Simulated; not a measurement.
# Ga4Ce, a composed functional: a self-consistent calculation at fixed positions

Program: an electronic-structure code (development build), plane waves with its own PAW datasets. The cell is a known structure type with other elements put in, at an estimated volume. It was generated, and needn't be a real material.

## Input

Lengths are in Å, energies in eV and positions fractional. Keys for the starting density, mixing and convergence are left out.

```yaml
crystal:
  lattice:
    - [0.0, 4.42078252, 0.0]
    - [4.42078252, 0.0, 0.0]
    - [2.21039175, 2.21039175, -5.35360914]
  atoms:
    - { symbol: Ga, position: [0.38, 0.38, 0.24] }
    - { symbol: Ga, position: [0.62, 0.62, 0.76] }
    - { symbol: Ce, position: [0.0, 0.0, 0.0] }
    - { symbol: Ga, position: [0.75, 0.25, 0.5] }
    - { symbol: Ga, position: [0.25, 0.75, 0.5] }
kpoints:
  mp_grid: { grid: [5, 5, 4], shift: [0.5, 0.5, 0.5] }
magnetization:
  spin_polarized: false
scf:
  occupations: { method: fermi_dirac }
  lower_state_search: "off"
hamiltonian:
  pseudopotentials: { kind: paw }
  xc:
    exchange: { pbe: { weight: 1.0, kappa: 1.12, mu: 0.1676 } }
    correlation: lda
basis:
  ecutwfc: 420
```

## Result

- Free energy: -21773.4193 eV per cell, -4354.6839 eV per atom (its zero depends on the PAW datasets)
- Energy extrapolated to zero smearing: -21773.2593 eV per cell
- Valence electrons: 64
- k-points at the start of the run: 30
- Spin: not polarised

Electrons near each atom are the smooth valence density's integral over a sphere (radii in Å: Ga 1.40, Ce 1.40). The spheres may overlap, only waves up to 11 Å⁻¹ are summed, and the values aren't ionic charges.

| Atom | Electrons |
|---|---|
| Ga 1 | 12.20 |
| Ga 2 | 12.20 |
| Ce 3 | 9.29 |
| Ga 4 | 12.14 |
| Ga 5 | 12.14 |

Long-wave Fourier components of the smooth valence density, as its integral over the cell times exp(-iG·r), in electrons:

| h k l | d, Å | Re | Im |
|---|---|---|---|
| 0 0 1 | 5.354 | -12.8 | 0.00 |
| 0 1 0 | 4.086 | -8.47 | 0.00 |
| 0 1 1 | 4.086 | -8.47 | 0.00 |
| 1 0 0 | 4.086 | -8.47 | 0.00 |
| 1 0 1 | 4.086 | -8.47 | 0.00 |
| 1 1 1 | 3.126 | 4.82 | 0.00 |
| 1 -1 0 | 3.126 | 4.83 | 0.00 |
| 0 1 2 | 2.777 | 15.1 | 0.00 |
| 0 1 -1 | 2.777 | 15.1 | 0.00 |
| 1 0 2 | 2.777 | 15.1 | 0.00 |
| 1 0 -1 | 2.777 | 15.1 | 0.00 |
| 1 1 0 | 2.700 | 22.0 | 0.00 |
| 1 1 2 | 2.700 | 22.0 | 0.00 |
| 1 -1 1 | 2.700 | 22.0 | 0.00 |

This state isn't known to be the ground state.
